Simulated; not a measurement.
# Ba2FeNbO6, a composed functional: a self-consistent calculation at fixed positions

Program: an electronic-structure code (development build), plane waves with its own PAW datasets. The cell is a known structure type with other elements put in, at an estimated volume. It was generated, and needn't be a real material.

## Input

Lengths are in Å, energies in eV and positions fractional. Keys for the starting density, mixing and convergence are left out.

```yaml
crystal:
  lattice:
    - [0.0, 4.059722, 4.059722]
    - [4.059722, 0.0, 4.059722]
    - [4.059722, 4.059722, 0.0]
  atoms:
    - { symbol: Ba, position: [0.25, 0.25, 0.25] }
    - { symbol: Ba, position: [0.75, 0.75, 0.75] }
    - { symbol: Fe, position: [0.5, 0.5, 0.5] }
    - { symbol: Nb, position: [0.0, 0.0, 0.0] }
    - { symbol: O, position: [0.7568, 0.2432, 0.2432] }
    - { symbol: O, position: [0.2432, 0.7568, 0.2432] }
    - { symbol: O, position: [0.2432, 0.7568, 0.7568] }
    - { symbol: O, position: [0.7568, 0.2432, 0.7568] }
    - { symbol: O, position: [0.2432, 0.2432, 0.7568] }
    - { symbol: O, position: [0.7568, 0.7568, 0.2432] }
kpoints:
  mp_grid: { grid: [4, 4, 4], shift: [0.0, 0.0, 0.0] }
magnetization:
  spin_polarized: false
scf:
  occupations: { method: fermi_dirac, width: 0.065 }
  lower_state_search: "off"
hamiltonian:
  pseudopotentials: { kind: paw }
  xc: { exchange: { rpw86: 0.51, pbe: 0.49 }, correlation: lyp }
basis:
  ecutwfc: 420
```

## Result

- Free energy: -24447.7555 eV per cell, -2444.7756 eV per atom (its zero depends on the PAW datasets)
- Energy extrapolated to zero smearing: -24447.6993 eV per cell
- Valence electrons: 85
- k-points at the start of the run: 8
- Spin: not polarised

Electrons near each atom are the smooth valence density's integral over a sphere (radii in Å: Ba 1.40, Fe 1.40, Nb 1.40, O 0.95). The spheres may overlap, only waves up to 11 Å⁻¹ are summed, and the values aren't ionic charges.

| Atom | Electrons |
|---|---|
| Ba 1 | 7.42 |
| Ba 2 | 7.42 |
| Fe 3 | 15.66 |
| Nb 4 | 12.17 |
| O 5 | 5.72 |
| O 6 | 5.72 |
| O 7 | 5.72 |
| O 8 | 5.72 |
| O 9 | 5.72 |
| O 10 | 5.72 |

Long-wave Fourier components of the smooth valence density, as its integral over the cell times exp(-iG·r), in electrons:

| h k l | d, Å | Re | Im |
|---|---|---|---|
| 0 0 1 | 4.688 | -2.73 | 0.00 |
| 0 1 0 | 4.688 | -2.73 | 0.00 |
| 1 0 0 | 4.688 | -2.73 | 0.00 |
| 1 1 1 | 4.688 | -2.73 | 0.00 |
| 0 1 1 | 4.060 | 21.3 | 0.00 |
| 1 0 1 | 4.060 | 21.3 | 0.00 |
| 1 1 0 | 4.060 | 21.3 | 0.00 |
| 0 1 -1 | 2.871 | 14.9 | 0.00 |
| 1 0 -1 | 2.871 | 14.9 | 0.00 |
| 1 1 2 | 2.871 | 14.9 | 0.00 |
| 1 2 1 | 2.871 | 14.9 | 0.00 |
| 1 -1 0 | 2.871 | 14.9 | 0.00 |
| 2 1 1 | 2.871 | 14.9 | 0.00 |
| 1 1 -1 | 2.448 | -5.11 | 0.00 |

This state isn't known to be the ground state.
